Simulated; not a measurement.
# SeTh, PBE: a self-consistent calculation at fixed positions

Program: an electronic-structure code (development build), plane waves with its own PAW datasets. The cell is a known structure type with other elements put in, then strained and with its atoms displaced. It was generated, and needn't be a real material.

## Input

Lengths are in Å, energies in eV and positions fractional. Keys for the starting density, mixing and convergence are left out.

```yaml
crystal:
  lattice:
    - [0.080515, 2.997584, 3.059918]
    - [3.04086, -0.026591, 3.167024]
    - [3.086983, 3.150813, -0.072714]
  atoms:
    - { symbol: Se, position: [0.519701, 0.474083, 0.511262] }
    - { symbol: Th, position: [0.025021, 0.983727, 0.017851] }
kpoints:
  mp_grid: { grid: [5, 5, 5], shift: [0.0, 0.5, 0.5] }
magnetization:
  spin_polarized: false
scf:
  occupations: { method: fermi_dirac }
  lower_state_search: "off"
hamiltonian:
  pseudopotentials: { kind: paw }
  xc: pbe
basis:
  ecutwfc: 420
```

## Result

- Free energy: -18705.6405 eV per cell, -9352.8202 eV per atom (its zero depends on the PAW datasets)
- Energy extrapolated to zero smearing: -18705.6179 eV per cell
- Valence electrons: 28
- k-points at the start of the run: 63
- Spin: not polarised

Electrons near each atom are the smooth valence density's integral over a sphere (radii in Å: Se 1.40, Th 1.40). The spheres may overlap, only waves up to 11 Å⁻¹ are summed, and the values aren't ionic charges.

| Atom | Electrons |
|---|---|
| Se 1 | 15.15 |
| Th 2 | 8.51 |

Long-wave Fourier components of the smooth valence density, as the integral over the cell of the density times exp(-iG·r), in electrons:

| h k l | d, Å | Re | Im |
|---|---|---|---|
| 0 0 1 | 3.666 | -6.84 | 0.26 |
| 0 1 0 | 3.591 | -6.75 | -1.44 |
| 1 1 1 | 3.557 | -6.96 | -0.49 |
| 1 0 0 | 3.432 | -6.94 | 0.70 |
| 1 1 0 | 3.146 | 15.3 | 0.20 |
| 1 0 1 | 3.082 | 14.7 | -3.20 |
| 0 1 1 | 3.022 | 14.6 | 0.96 |
| 0 1 -1 | 2.268 | 10.3 | 2.43 |
| 1 1 2 | 2.204 | 10.1 | -1.32 |
| 1 2 1 | 2.193 | 10.0 | 1.01 |
| 1 0 -1 | 2.165 | 9.94 | -0.52 |
| 2 1 1 | 2.140 | 9.63 | -1.76 |
| 1 -1 0 | 2.114 | 9.22 | -2.68 |
| 1 1 -1 | 1.918 | -6.49 | -0.74 |

This state isn't known to be the ground state.
